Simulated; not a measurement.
# Br8TbCr4, a composed functional: a self-consistent calculation at fixed positions

Program: an electronic-structure code (development build), plane waves with its own PAW datasets. The cell is a known structure type with other elements put in, at an estimated volume. It was generated, and needn't be a real material.

## Input

Lengths are in Å, energies in eV and positions fractional. Keys for the starting density, mixing and convergence are left out.

```yaml
crystal:
  lattice:
    - [0.0, 3.833289, 0.0]
    - [0.057941, -1.916645, 9.025655]
    - [9.083596, -1.916645, 0.0]
  atoms:
    - { symbol: Br, position: [0.162, 0.623, 0.701] }
    - { symbol: Br, position: [0.838, 0.377, 0.299] }
    - { symbol: Br, position: [0.153, 0.358, 0.948] }
    - { symbol: Br, position: [0.847, 0.642, 0.052] }
    - { symbol: Tb, position: [0.5, 0.0, 0.0] }
    - { symbol: Br, position: [0.54, 0.701, 0.379] }
    - { symbol: Br, position: [0.46, 0.299, 0.621] }
    - { symbol: Cr, position: [0.163, 0.816, 0.51] }
    - { symbol: Cr, position: [0.837, 0.184, 0.49] }
    - { symbol: Br, position: [0.205, 0.051, 0.359] }
    - { symbol: Br, position: [0.795, 0.949, 0.641] }
    - { symbol: Cr, position: [0.347, 0.511, 0.183] }
    - { symbol: Cr, position: [0.653, 0.489, 0.817] }
kpoints:
  mp_grid: { grid: [5, 2, 2], shift: [0.0, 0.5, 0.0] }
magnetization:
  spin_polarized: false
scf:
  occupations: { method: fermi_dirac }
  lower_state_search: standard
hamiltonian:
  pseudopotentials: { kind: paw }
  xc: { exchange: r2scan, correlation: pbe }
basis:
  ecutwfc: 500
```

## Result

- Free energy: -45820.5856 eV per cell, -3524.6604 eV per atom (its zero depends on the PAW datasets)
- Energy extrapolated to zero smearing: -45820.1593 eV per cell
- Valence electrons: 131
- k-points at the start of the run: 10
- Spin: not polarised

Electrons near each atom are the smooth valence density's integral over a sphere (radii in Å: Br 1.40, Tb 1.40, Cr 1.40). The spheres may overlap, only waves up to 11 Å⁻¹ are summed, and the values aren't ionic charges.

| Atom | Electrons |
|---|---|
| Br 1 | 6.29 |
| Br 2 | 6.29 |
| Br 3 | 6.25 |
| Br 4 | 6.25 |
| Tb 5 | 16.65 |
| Br 6 | 6.28 |
| Br 7 | 6.28 |
| Cr 8 | 13.36 |
| Cr 9 | 13.36 |
| Br 10 | 6.26 |
| Br 11 | 6.26 |
| Cr 12 | 13.33 |
| Cr 13 | 13.33 |

Long-wave Fourier components of the smooth valence density, as its integral over the cell times exp(-iG·r), in electrons:

| h k l | d, Å | Re | Im |
|---|---|---|---|
| 0 0 1 | 9.083 | -7.22 | 0.00 |
| 0 1 0 | 9.026 | -7.16 | 0.00 |
| 0 1 1 | 6.423 | -12.6 | 0.00 |
| 0 1 -1 | 6.382 | -12.8 | 0.00 |
| 0 0 2 | 4.542 | 20.6 | 0.00 |
| 0 2 0 | 4.513 | 20.0 | 0.00 |
| 0 1 2 | 4.067 | 42.1 | 0.00 |
| 0 2 1 | 4.052 | 31.0 | 0.00 |
| 0 1 -2 | 4.047 | 30.8 | 0.00 |
| 0 2 -1 | 4.031 | 42.2 | 0.00 |
| 1 -1 -1 | 3.673 | -10.8 | 0.00 |
| 1 0 0 | 3.673 | -10.8 | 0.00 |
| 1 -1 0 | 3.671 | -10.9 | 0.00 |
| 1 0 -1 | 3.671 | -10.9 | 0.00 |

This state isn't known to be the ground state.
